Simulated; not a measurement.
# Ti2Ge2Nd2, PBE: a self-consistent calculation at fixed positions

Program: an electronic-structure code (development build), plane waves with its own PAW datasets. The cell matches entry 1526896 of the Crystallography Open Database, at 1.045 times its volume per atom.

## Input

Lengths are in Å, energies in eV and positions fractional. Keys for the starting density, mixing and convergence are left out.

```yaml
crystal:
  lattice:
    - [4.17131872, 0.0, 0.0]
    - [0.0, 4.17131872, 0.0]
    - [0.0, 0.0, 7.95290839]
  atoms:
    - { symbol: Ti, position: [0.75, 0.25, 0.0], spin: 1.0 }
    - { symbol: Ti, position: [0.25, 0.75, 0.0], spin: 1.0 }
    - { symbol: Ge, position: [0.25, 0.25, 0.225], spin: 0.0 }
    - { symbol: Ge, position: [0.75, 0.75, 0.775], spin: 0.0 }
    - { symbol: Nd, position: [0.25, 0.25, 0.652], spin: 3.0 }
    - { symbol: Nd, position: [0.75, 0.75, 0.348], spin: 3.0 }
kpoints:
  mp_grid: { grid: [4, 4, 3], shift: [0.0, 0.0, 0.5] }
magnetization:
  spin_polarized: true
scf:
  occupations: { method: fermi_dirac, width: 0.0287 }
hamiltonian:
  pseudopotentials: { kind: paw }
  xc: pbe
basis:
  ecutwfc: 420
```

## Result

- Free energy: -28254.7961 eV per cell, -4709.1327 eV per atom (its zero depends on the PAW datasets)
- Energy extrapolated to zero smearing: -28254.7853 eV per cell
- Valence electrons: 80
- k-points at the start of the run: 26 (the crystal's symmetry wasn't imposed)
- Spin: collinear
- Total spin moment of the cell: about 8.3 μB

Electrons near each atom are the smooth valence density's integral over a sphere (radii in Å: Ti 1.40, Ge 1.40, Nd 1.40). The spheres may overlap, only waves up to 11 Å⁻¹ are summed, and the values aren't ionic charges. The spin moments are the program's own, from other spheres that don't overlap.

| Atom | Electrons | Spin moment, μB |
|---|---|---|
| Ti 1 | 10.82 | 0.22 |
| Ti 2 | 10.82 | 0.22 |
| Ge 3 | 13.13 | -0.04 |
| Ge 4 | 13.13 | -0.04 |
| Nd 5 | 11.56 | 3.39 |
| Nd 6 | 11.56 | 3.39 |

Long-wave Fourier components of the smooth valence density, as its integral over the cell times exp(-iG·r), in electrons:

| h k l | d, Å | Re | Im |
|---|---|---|---|
| 0 0 1 | 7.953 | 12.0 | 0.00 |
| 0 0 2 | 3.977 | -9.61 | 0.00 |
| 0 1 1 | 3.694 | -7.96 | 0.00 |
| 0 1 -1 | 3.694 | 7.95 | 0.00 |
| 1 0 1 | 3.694 | -7.96 | 0.00 |
| 1 0 -1 | 3.694 | 7.95 | 0.00 |
| 1 1 0 | 2.950 | -17.8 | 0.00 |
| 1 -1 0 | 2.950 | 17.8 | 0.00 |
| 0 1 2 | 2.878 | -17.5 | 0.00 |
| 0 1 -2 | 2.878 | 17.5 | 0.00 |
| 1 0 2 | 2.878 | -17.5 | 0.00 |
| 1 0 -2 | 2.878 | 17.5 | 0.00 |
| 1 1 1 | 2.765 | 17.4 | 0.00 |
| 1 1 -1 | 2.765 | 17.5 | 0.00 |

This state isn't known to be the ground state. An open f shell has many self-consistent states, and a run often ends in a higher one.
